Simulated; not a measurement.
# La2Hg, a composed functional: a self-consistent calculation at fixed positions

Program: an electronic-structure code (development build), plane waves with its own PAW datasets. The cell is a known structure type with other elements put in, then strained and with its atoms displaced. It was generated, and needn't be a real material.

## Input

Lengths are in Å, energies in eV and positions fractional. Keys for the starting density, mixing and convergence are left out.

```yaml
crystal:
  lattice:
    - [-0.064244, 4.057789, 0.062651]
    - [4.075996, -0.064244, -0.055241]
    - [2.10577, 1.883479, -7.50965]
  atoms:
    - { symbol: La, position: [0.392649, 0.360961, 0.28456] }
    - { symbol: La, position: [0.619585, 0.53158, 0.751773] }
    - { symbol: Hg, position: [0.016202, 0.031502, 0.992302] }
kpoints:
  mp_grid: { grid: [5, 5, 3], shift: [0.0, 0.5, 0.5] }
magnetization:
  spin_polarized: false
scf:
  occupations: { method: fermi_dirac }
  lower_state_search: "off"
hamiltonian:
  pseudopotentials: { kind: paw }
  xc: { exchange: { rpw86: 0.23, slater: 0.77 }, correlation: pbe }
basis:
  ecutwfc: 420
```

## Result

- Free energy: -25693.5715 eV per cell, -8564.5238 eV per atom (its zero depends on the PAW datasets)
- Energy extrapolated to zero smearing: -25693.4784 eV per cell
- Valence electrons: 42
- k-points at the start of the run: 38
- Spin: not polarised

Electrons near each atom are the smooth valence density's integral over a sphere (radii in Å: La 1.40, Hg 1.40). The spheres may overlap, only waves up to 11 Å⁻¹ are summed, and the values aren't ionic charges.

| Atom | Electrons |
|---|---|
| La 1 | 8.05 |
| La 2 | 8.10 |
| Hg 3 | 18.57 |

Long-wave Fourier components of the smooth valence density, as its integral over the cell times exp(-iG·r), in electrons:

| h k l | d, Å | Re | Im |
|---|---|---|---|
| 0 0 1 | 7.509 | 16.6 | 1.12 |
| 0 1 1 | 3.958 | 10.2 | -3.37 |
| 1 0 0 | 3.945 | 6.35 | -1.19 |
| 0 1 0 | 3.906 | 5.52 | -6.19 |
| 1 0 1 | 3.886 | 8.53 | 0.16 |
| 0 0 2 | 3.754 | 4.22 | 3.85 |
| 0 1 2 | 3.201 | 21.2 | -0.44 |
| 1 0 -1 | 3.198 | 19.2 | -1.51 |
| 0 1 -1 | 3.120 | 16.8 | -1.02 |
| 1 0 2 | 3.106 | 19.8 | -1.95 |
| 1 -1 0 | 2.919 | 19.0 | -1.54 |
| 1 1 1 | 2.830 | 17.8 | -1.76 |
| 1 -1 -1 | 2.759 | 9.62 | 1.05 |
| 1 -1 1 | 2.685 | 11.4 | 1.44 |

This state isn't known to be the ground state.
